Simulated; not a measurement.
# Ge2B2N2H10, PBE: a self-consistent calculation at fixed positions

Program: an electronic-structure code (development build), plane waves with its own PAW datasets. The cell is a known structure type with other elements put in, then strained and with its atoms displaced. It was generated, and needn't be a real material.

## Input

Lengths are in Å, energies in eV and positions fractional. Keys for the starting density, mixing and convergence are left out.

```yaml
crystal:
  lattice:
    - [3.120242, 2.788634, -0.039046]
    - [3.204245, -2.883697, -0.073078]
    - [0.138696, -0.04764, -7.970549]
  atoms:
    - { symbol: Ge, position: [0.666952, 0.330659, 0.157783] }
    - { symbol: Ge, position: [0.297998, 0.655583, 0.647961] }
    - { symbol: B, position: [0.830634, 0.151482, 0.974595] }
    - { symbol: B, position: [0.140363, 0.831441, 0.480099] }
    - { symbol: "N", position: [0.094913, 0.885219, 0.029123] }
    - { symbol: "N", position: [0.899863, 0.089904, 0.5343] }
    - { symbol: H, position: [0.97847, 0.30475, 0.900564] }
    - { symbol: H, position: [0.023323, 0.685722, 0.403273] }
    - { symbol: H, position: [0.70336, 0.03382, 0.907055] }
    - { symbol: H, position: [0.284099, 0.954788, 0.400745] }
    - { symbol: H, position: [0.198852, 0.787943, 0.960345] }
    - { symbol: H, position: [0.766125, 0.237117, 0.448174] }
    - { symbol: H, position: [0.012262, 0.722195, 0.127933] }
    - { symbol: H, position: [0.020008, 0.26818, 0.616517] }
    - { symbol: H, position: [0.276837, 0.988485, 0.128133] }
    - { symbol: H, position: [0.739675, 0.00943, 0.60386] }
kpoints:
  mp_grid: { grid: [4, 4, 3], shift: [0.0, 0.5, 0.5] }
magnetization:
  spin_polarized: false
scf:
  occupations: { method: fermi_dirac }
  lower_state_search: "off"
hamiltonian:
  pseudopotentials: { kind: paw }
  xc: pbe
basis:
  ecutwfc: 420
```

## Result

- Free energy: -9817.7222 eV per cell, -613.6076 eV per atom (its zero depends on the PAW datasets)
- Energy extrapolated to zero smearing: -9817.6566 eV per cell
- Valence electrons: 54
- k-points at the start of the run: 24
- Spin: not polarised

Electrons near each atom are the smooth valence density's integral over a sphere (radii in Å: Ge 1.40, B 1.15, N 1.02, H 0.66). The spheres may overlap, only waves up to 11 Å⁻¹ are summed, and the values aren't ionic charges.

| Atom | Electrons |
|---|---|
| Ge 1 | 13.04 |
| Ge 2 | 13.27 |
| B 3 | 4.42 |
| B 4 | 4.83 |
| N 5 | 5.60 |
| N 6 | 5.59 |
| H 7 | 0.85 |
| H 8 | 0.89 |
| H 9 | 1.01 |
| H 10 | 0.91 |
| H 11 | 1.50 |
| H 12 | 0.91 |
| H 13 | 0.81 |
| H 14 | 0.72 |
| H 15 | 0.67 |
| H 16 | 1.11 |

Long-wave Fourier components of the smooth valence density, as its integral over the cell times exp(-iG·r), in electrons:

| h k l | d, Å | Re | Im |
|---|---|---|---|
| 0 0 1 | 7.966 | -0.73 | -0.45 |
| 0 1 0 | 4.284 | -0.62 | 0.12 |
| 1 0 0 | 4.160 | 2.73 | -0.84 |
| 0 0 2 | 3.983 | 6.07 | -21.3 |
| 0 1 1 | 3.824 | -11.3 | -8.83 |
| 0 1 -1 | 3.723 | 12.5 | -8.24 |
| 1 0 1 | 3.710 | 11.9 | 11.3 |
| 1 0 -1 | 3.665 | -14.3 | 7.26 |
| 1 1 0 | 3.160 | 30.3 | 4.20 |
| 1 1 1 | 2.973 | -2.41 | -1.96 |
| 0 1 2 | 2.965 | 10.8 | 9.30 |
| 1 1 -1 | 2.903 | 1.78 | -0.79 |
| 1 0 2 | 2.898 | 8.71 | 4.95 |
| 0 1 -2 | 2.871 | 10.4 | -5.81 |

This state isn't known to be the ground state.
